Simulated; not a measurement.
# Ge2LuRh2, r2SCAN: a self-consistent calculation at fixed positions

Program: an electronic-structure code (development build), plane waves with its own PAW datasets. The cell is a slab in vacuum. It was generated, and needn't be a real material.

## Input

Lengths are in Å, energies in eV and positions fractional. Keys for the starting density, mixing and convergence are left out.

```yaml
crystal:
  lattice:
    - [5.814747, 0.0, 0.0]
    - [3.066003, -5.146433, 0.0]
    - [0.0, 0.0, 14.090782]
  atoms:
    - { symbol: Ge, position: [0.736619, 0.260241, 0.163538] }
    - { symbol: Ge, position: [0.007434, 0.709009, 0.157549] }
    - { symbol: Lu, position: [0.41073, 0.99503, 0.157673] }
    - { symbol: Rh, position: [0.870706, 0.493108, 0.067942] }
    - { symbol: Rh, position: [0.363311, 0.493635, 0.051458] }
kpoints:
  mp_grid: { grid: [4, 4, 1], shift: [0.5, 0.0, 0.0] }
magnetization:
  spin_polarized: false
scf:
  occupations: { method: fermi_dirac }
hamiltonian:
  pseudopotentials: { kind: paw }
  xc: r2scan
basis:
  ecutwfc: 500
```

## Result

- Free energy: -36177.0267 eV per cell, -7235.4053 eV per atom (its zero depends on the PAW datasets)
- Energy extrapolated to zero smearing: -36176.9540 eV per cell
- Valence electrons: 87
- k-points at the start of the run: 8
- Spin: not polarised

Electrons near each atom are the smooth valence density's integral over a sphere (radii in Å: Ge 1.40, Lu 1.40, Rh 1.40). The spheres may overlap, only waves up to 11 Å⁻¹ are summed, and the values aren't ionic charges.

| Atom | Electrons |
|---|---|
| Ge 1 | 12.96 |
| Ge 2 | 13.19 |
| Lu 3 | 22.58 |
| Rh 4 | 16.31 |
| Rh 5 | 16.15 |

Long-wave Fourier components of the smooth valence density, as the integral over the cell of the density times exp(-iG·r), in electrons:

| h k l | d, Å | Re | Im |
|---|---|---|---|
| 0 0 1 | 14.091 | 58.9 | -55.7 |
| 0 0 2 | 7.045 | 2.44 | -65.3 |
| 0 1 0 | 5.146 | -11.4 | -0.92 |
| 1 1 0 | 5.129 | -8.51 | 0.73 |
| 1 0 0 | 4.995 | -6.30 | -0.12 |
| 0 1 1 | 4.834 | -17.1 | -4.33 |
| 0 1 -1 | 4.834 | -16.2 | 3.24 |
| 1 1 1 | 4.820 | -5.49 | 8.20 |
| 1 1 -1 | 4.820 | -4.32 | -6.51 |
| 1 0 1 | 4.708 | -2.30 | 3.43 |
| 1 0 -1 | 4.708 | -4.98 | -5.62 |
| 0 0 3 | 4.697 | -32.1 | -31.3 |
| 0 1 2 | 4.156 | -25.6 | 3.01 |
| 0 1 -2 | 4.156 | -25.3 | -3.25 |

This state isn't known to be the ground state.
